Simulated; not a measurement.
# NOH3, PBE0: a self-consistent calculation at fixed positions

Program: an electronic-structure code (development build), plane waves with its own PAW datasets. The system is an isolated atom, molecule or cluster in a periodic box.

## Input

Lengths are in Å, energies in eV and positions fractional. Keys for the starting density, mixing and convergence are left out.

```yaml
crystal:
  lattice:
    - [10.654164, 0.0, 0.0]
    - [0.0, 9.194435, 0.0]
    - [0.0, 0.0, 9.640741]
  atoms:
    - { symbol: "N", position: [0.542234526, 0.536920075, 0.482389998] }
    - { symbol: O, position: [0.451925868, 0.485217874, 0.575981847] }
    - { symbol: H, position: [0.616314432, 0.555399664, 0.533712971] }
    - { symbol: H, position: [0.558154364, 0.448323034, 0.424018153] }
    - { symbol: H, position: [0.383685568, 0.444600336, 0.523284134] }
kpoints:
  mp_grid: { grid: [1, 1, 1], shift: [0, 0, 0] }
magnetization:
  spin_polarized: false
scf:
  occupations: { method: fermi_dirac, width: 0.0455 }
hamiltonian:
  pseudopotentials: { kind: paw }
  xc: pbe0
basis:
  ecutwfc: 420
```

## Result

- Free energy: -997.0709 eV per cell, -199.4142 eV per atom (its zero depends on the PAW datasets)
- Valence electrons: 14
- k-points at the start of the run: 1
- Spin: not polarised

Electrons near each atom are the smooth valence density's integral over a sphere (radii in Å: N 1.02, O 0.95, H 0.66). The spheres may overlap, only waves up to 11 Å⁻¹ are summed, and the values aren't ionic charges.

| Atom | Electrons |
|---|---|
| N 1 | 5.61 |
| O 2 | 5.99 |
| H 3 | 1.12 |
| H 4 | 1.01 |
| H 5 | 1.07 |

Long-wave Fourier components of the smooth valence density, as its integral over the cell times exp(-iG·r), in electrons:

| h k l | d, Å | Re | Im |
|---|---|---|---|
| 1 0 0 | 10.654 | -12.7 | -0.18 |
| 0 0 1 | 9.641 | -12.6 | 2.14 |
| 0 1 0 | 9.194 | -13.1 | 0.44 |
| 1 0 1 | 7.149 | 12.5 | -1.92 |
| 1 0 -1 | 7.149 | 10.3 | 1.94 |
| 1 1 0 | 6.961 | 11.2 | -0.18 |
| 1 -1 0 | 6.961 | 12.5 | 0.63 |
| 0 1 1 | 6.654 | 12.1 | -2.55 |
| 0 1 -1 | 6.654 | 11.4 | 1.59 |
| 1 1 1 | 5.644 | -11.4 | 2.15 |
| 1 1 -1 | 5.644 | -8.67 | -1.37 |
| 1 -1 1 | 5.644 | -12.0 | 1.47 |
| 1 -1 -1 | 5.644 | -10.6 | -2.50 |
| 2 0 0 | 5.327 | 9.35 | 0.36 |

This state isn't known to be the ground state.
